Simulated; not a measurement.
# Pd, BLYP: a self-consistent calculation at fixed positions

Program: an electronic-structure code (development build), plane waves with its own PAW datasets. The system is an isolated atom, molecule or cluster in a periodic box.

## Input

Lengths are in Å, energies in eV and positions fractional. Keys for the starting density, mixing and convergence are left out.

```yaml
crystal:
  lattice:
    - [10.051436, 0.0, 0.0]
    - [0.0, 11.992007, 0.0]
    - [0.0, 0.0, 8.921052]
  atoms:
    - { symbol: Pd, position: [0.418516, 0.049438, 0.158533] }
kpoints:
  mp_grid: { grid: [1, 1, 1], shift: [0.0, 0.0, 0.0] }
magnetization:
  spin_polarized: false
scf:
  occupations: { method: fermi_dirac, width: 0.013 }
  lower_state_search: "off"
hamiltonian:
  pseudopotentials: { kind: paw }
  xc: blyp
basis:
  ecutwfc: 420
```

## Result

- Free energy: -6984.5914 eV per cell, -6984.5914 eV per atom (its zero depends on the PAW datasets)
- Energy extrapolated to zero smearing: -6984.5914 eV per cell
- Valence electrons: 18
- k-points at the start of the run: 1
- Spin: not polarised

Electrons near each atom are the smooth valence density's integral over a sphere (radii in Å: Pd 1.40). The spheres may overlap, only waves up to 11 Å⁻¹ are summed, and the values aren't ionic charges.

| Atom | Electrons |
|---|---|
| Pd 1 | 16.97 |

Long-wave Fourier components of the smooth valence density, as its integral over the cell times exp(-iG·r), in electrons:

| h k l | d, Å | Re | Im |
|---|---|---|---|
| 0 1 0 | 11.992 | 16.6 | -5.34 |
| 1 0 0 | 10.051 | -15.0 | -8.45 |
| 0 0 1 | 8.921 | 9.27 | -14.3 |
| 1 1 0 | 7.703 | -16.4 | -3.35 |
| 1 -1 0 | 7.703 | -11.4 | -12.3 |
| 0 1 1 | 7.158 | 4.33 | -16.0 |
| 0 1 -1 | 7.158 | 12.8 | 10.5 |
| 1 0 1 | 6.672 | -14.5 | 7.62 |
| 1 0 -1 | 6.672 | -1.03 | -16.4 |
| 0 2 0 | 5.996 | 13.0 | -9.34 |
| 1 1 1 | 5.830 | -11.2 | 11.4 |
| 1 1 -1 | 5.830 | -5.81 | -14.8 |
| 1 -1 1 | 5.830 | -15.7 | 2.75 |
| 1 -1 -1 | 5.830 | 3.91 | -15.4 |

This state isn't known to be the ground state.
